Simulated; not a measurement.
# O5Cl2Sr3Co2, r2SCAN: a self-consistent calculation at fixed positions

Program: an electronic-structure code (development build), plane waves with its own PAW datasets. The cell is a crystal's, with a point defect. It was generated, and needn't be a real material.

## Input

Lengths are in Å, energies in eV and positions fractional. Keys for the starting density, mixing and convergence are left out.

```yaml
crystal:
  lattice:
    - [0.050515, 3.848758, 0.026904]
    - [3.82546, 0.050515, -0.002791]
    - [1.946546, 1.867121, -11.766633]
  atoms:
    - { symbol: O, position: [0.276604, 0.272832, 0.409118] }
    - { symbol: Cl, position: [0.687496, 0.737729, 0.576082] }
    - { symbol: O, position: [0.559215, 0.458865, 0.000744] }
    - { symbol: Sr, position: [0.979573, 0.040453, 0.997759] }
    - { symbol: Sr, position: [0.185508, 0.159841, 0.678757] }
    - { symbol: Sr, position: [0.846108, 0.820313, 0.325317] }
    - { symbol: Co, position: [0.453689, 0.414191, 0.152278], spin: 3.0 }
    - { symbol: Co, position: [0.552586, 0.581695, 0.855177], spin: -3.0 }
    - { symbol: O, position: [0.046743, 0.573759, 0.822106] }
    - { symbol: O, position: [0.647953, 0.101296, 0.816304] }
    - { symbol: Cl, position: [0.933105, 0.391261, 0.192881] }
    - { symbol: O, position: [0.392309, 0.958603, 0.161231] }
kpoints:
  mp_grid: { grid: [5, 5, 2], shift: [0.5, 0.0, 0.0] }
magnetization:
  spin_polarized: true
scf:
  occupations: { method: fermi_dirac }
hamiltonian:
  pseudopotentials: { kind: paw }
  xc: r2scan
total_charge: -1
basis:
  ecutwfc: 500
```

## Result

- Free energy: -25935.1617 eV per cell, -2161.2635 eV per atom (its zero depends on the PAW datasets)
- Energy extrapolated to zero smearing: -25935.1202 eV per cell
- Valence electrons: 109
- k-points at the start of the run: 26
- Spin: collinear
- Total spin moment of the cell: about -2.4 μB

Electrons near each atom are the smooth valence density's integral over a sphere (radii in Å: O 0.95, Cl 1.28, Sr 1.40, Co 1.39). The spheres may overlap, only waves up to 11 Å⁻¹ are summed, and the values aren't ionic charges. The spin moments are the program's own, from other spheres that don't overlap.

| Atom | Electrons | Spin moment, μB |
|---|---|---|
| O 1 | 5.50 | -0.02 |
| Cl 2 | 6.33 | -0.01 |
| O 3 | 5.89 | -0.17 |
| Sr 4 | 8.20 | 0.00 |
| Sr 5 | 8.14 | 0.00 |
| Sr 6 | 8.23 | 0.00 |
| Co 7 | 18.53 | 0.53 |
| Co 8 | 17.55 | -2.23 |
| O 9 | 5.74 | -0.10 |
| O 10 | 5.73 | -0.13 |
| Cl 11 | 7.02 | 0.01 |
| O 12 | 5.80 | -0.03 |

Long-wave Fourier components of the smooth valence density, as its integral over the cell times exp(-iG·r), in electrons:

| h k l | d, Å | Re | Im |
|---|---|---|---|
| 0 0 1 | 11.778 | 26.1 | -0.96 |
| 0 0 2 | 5.889 | -13.4 | 1.07 |
| 0 0 3 | 3.926 | -22.3 | -0.10 |
| 1 0 0 | 3.806 | -20.1 | 2.91 |
| 1 0 1 | 3.789 | -20.1 | 4.32 |
| 0 1 1 | 3.776 | -21.5 | -3.28 |
| 0 1 0 | 3.774 | -17.4 | -5.70 |
| 1 0 -1 | 3.474 | -8.46 | 2.87 |
| 0 1 2 | 3.441 | -8.51 | -3.17 |
| 1 0 2 | 3.436 | -9.35 | 5.71 |
| 0 1 -1 | 3.436 | -5.98 | -2.68 |
| 1 0 -2 | 3.001 | 11.8 | -2.33 |
| 0 1 3 | 2.972 | 10.2 | -4.26 |
| 0 1 -2 | 2.967 | 14.6 | 3.71 |

This state isn't known to be the ground state.
